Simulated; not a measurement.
# Cl4Bi2Ag2S2, r2SCAN: a self-consistent calculation at fixed positions

Program: an electronic-structure code (development build), plane waves with its own PAW datasets. The cell is strained, with displaced atoms. It was generated, and needn't be a real material.

## Input

Lengths are in Å, energies in eV and positions fractional. Keys for the starting density, mixing and convergence are left out.

```yaml
crystal:
  lattice:
    - [4.015356, 0.076588, -0.088318]
    - [1.875448, -6.517271, -0.068668]
    - [0.196252, -0.031544, -8.731305]
  atoms:
    - { symbol: Cl, position: [0.357444, 0.303434, 0.437661] }
    - { symbol: Cl, position: [0.652366, 0.692156, 0.923197] }
    - { symbol: Cl, position: [0.657581, 0.694079, 0.560254] }
    - { symbol: Cl, position: [0.317423, 0.333909, 0.067811] }
    - { symbol: Bi, position: [0.33689, 0.404144, 0.737229] }
    - { symbol: Bi, position: [0.673926, 0.593327, 0.249318] }
    - { symbol: Ag, position: [0.023686, 0.001956, 0.496604] }
    - { symbol: Ag, position: [0.999646, 0.993729, 0.990069] }
    - { symbol: S, position: [0.937825, 0.173048, 0.764272] }
    - { symbol: S, position: [0.104004, 0.859395, 0.249294] }
kpoints:
  mp_grid: { grid: [5, 3, 2], shift: [0.0, 0.5, 0.0] }
magnetization:
  spin_polarized: false
scf:
  occupations: { method: methfessel_paxton, width: 0.2779 }
  lower_state_search: "off"
hamiltonian:
  pseudopotentials: { kind: paw }
  xc: r2scan
basis:
  ecutwfc: 500
```

## Result

- Free energy: -46182.5974 eV per cell, -4618.2597 eV per atom (its zero depends on the PAW datasets)
- Energy extrapolated to zero smearing: -46182.5978 eV per cell
- Valence electrons: 108
- k-points at the start of the run: 16
- Spin: not polarised

Electrons near each atom are the smooth valence density's integral over a sphere (radii in Å: Cl 1.28, Bi 1.40, Ag 1.40, S 1.32). The spheres may overlap, only waves up to 11 Å⁻¹ are summed, and the values aren't ionic charges.

| Atom | Electrons |
|---|---|
| Cl 1 | 6.23 |
| Cl 2 | 6.21 |
| Cl 3 | 6.22 |
| Cl 4 | 6.21 |
| Bi 5 | 12.65 |
| Bi 6 | 12.57 |
| Ag 7 | 18.03 |
| Ag 8 | 18.11 |
| S 9 | 5.56 |
| S 10 | 5.47 |

Long-wave Fourier components of the smooth valence density, as its integral over the cell times exp(-iG·r), in electrons:

| h k l | d, Å | Re | Im |
|---|---|---|---|
| 0 0 1 | 8.725 | -0.86 | 0.92 |
| 0 1 0 | 6.552 | 9.79 | 0.16 |
| 0 1 1 | 5.261 | 12.1 | 1.47 |
| 0 1 -1 | 5.217 | -12.0 | 1.03 |
| 0 0 2 | 4.362 | 15.4 | 1.95 |
| 1 0 0 | 3.877 | 16.0 | -2.85 |
| 1 1 0 | 3.793 | 23.2 | -3.07 |
| 0 1 2 | 3.646 | 34.6 | 5.01 |
| 0 1 -2 | 3.617 | 36.1 | -3.67 |
| 1 0 1 | 3.598 | 8.25 | 2.42 |
| 1 1 1 | 3.537 | -8.98 | 1.97 |
| 1 0 -1 | 3.491 | -4.93 | 1.93 |
| 1 1 -1 | 3.423 | 9.75 | 1.50 |
| 0 2 0 | 3.276 | 19.9 | 2.02 |

This state isn't known to be the ground state.
